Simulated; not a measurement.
# In3N3Ga2Ge2Li2, LDA: a self-consistent calculation at fixed positions

Program: an electronic-structure code (development build), plane waves with its own PAW datasets. The cell is a stack of two films. It was generated, and needn't be a real material.

## Input

Lengths are in Å, energies in eV and positions fractional. Keys for the starting density, mixing and convergence are left out.

```yaml
crystal:
  lattice:
    - [4.068194, 0.030613, -0.018807]
    - [2.060609, 3.466849, 0.019767]
    - [-0.077506, 0.138813, 16.643775]
  atoms:
    - { symbol: In, position: [0.058213, 0.214883, 0.070219] }
    - { symbol: In, position: [0.438964, 0.496686, 0.23936] }
    - { symbol: In, position: [0.706988, 0.886696, 0.414971] }
    - { symbol: "N", position: [0.417514, 0.517842, 0.110097] }
    - { symbol: "N", position: [0.767416, 0.848387, 0.282936] }
    - { symbol: "N", position: [0.090512, 0.179287, 0.455944] }
    - { symbol: Ga, position: [0.492785, 0.829079, 0.875664] }
    - { symbol: Ga, position: [0.114974, 0.475281, 0.656304] }
    - { symbol: Ge, position: [0.465833, 0.817933, 0.598654] }
    - { symbol: Ge, position: [0.12281, 0.476953, 0.826272] }
    - { symbol: Li, position: [0.777631, 0.166543, 0.956931] }
    - { symbol: Li, position: [0.810342, 0.145957, 0.734729] }
kpoints:
  mp_grid: { grid: [5, 5, 1], shift: [0.0, 0.5, 0.0] }
magnetization:
  spin_polarized: false
scf:
  occupations: { method: fermi_dirac }
  lower_state_search: "off"
hamiltonian:
  pseudopotentials: { kind: paw }
  xc: lda
basis:
  ecutwfc: 420
```

## Result

- Free energy: -33736.8550 eV per cell, -2811.4046 eV per atom (its zero depends on the PAW datasets)
- Energy extrapolated to zero smearing: -33736.8018 eV per cell
- Valence electrons: 114
- k-points at the start of the run: 13
- Spin: not polarised

Electrons near each atom are the smooth valence density's integral over a sphere (radii in Å: In 1.40, N 1.02, Ga 1.40, Ge 1.40, Li 1.40). The spheres may overlap, only waves up to 11 Å⁻¹ are summed, and the values aren't ionic charges.

| Atom | Electrons |
|---|---|
| In 1 | 11.37 |
| In 2 | 11.39 |
| In 3 | 11.38 |
| N 4 | 4.56 |
| N 5 | 4.53 |
| N 6 | 4.41 |
| Ga 7 | 12.20 |
| Ga 8 | 12.14 |
| Ge 9 | 12.78 |
| Ge 10 | 13.06 |
| Li 11 | 2.88 |
| Li 12 | 2.73 |

Long-wave Fourier components of the smooth valence density, as its integral over the cell times exp(-iG·r), in electrons:

| h k l | d, Å | Re | Im |
|---|---|---|---|
| 0 0 1 | 16.642 | -0.93 | 9.66 |
| 0 0 2 | 8.321 | -6.12 | -0.44 |
| 0 0 3 | 5.547 | -4.83 | 5.78 |
| 0 0 4 | 4.160 | -24.6 | -6.91 |
| 1 1 0 | 3.528 | -19.9 | -6.53 |
| 1 0 0 | 3.481 | -5.84 | -10.9 |
| 1 1 1 | 3.452 | 16.3 | -23.8 |
| 1 1 -1 | 3.451 | 3.99 | 14.5 |
| 0 1 0 | 3.451 | -8.94 | 8.98 |
| 1 0 -1 | 3.419 | -9.00 | -13.9 |
| 1 0 1 | 3.396 | 16.3 | 0.44 |
| 0 1 1 | 3.390 | -13.3 | -17.7 |
| 0 1 -1 | 3.368 | -2.56 | -6.13 |
| 0 0 5 | 3.328 | 5.63 | -42.0 |

This state isn't known to be the ground state.
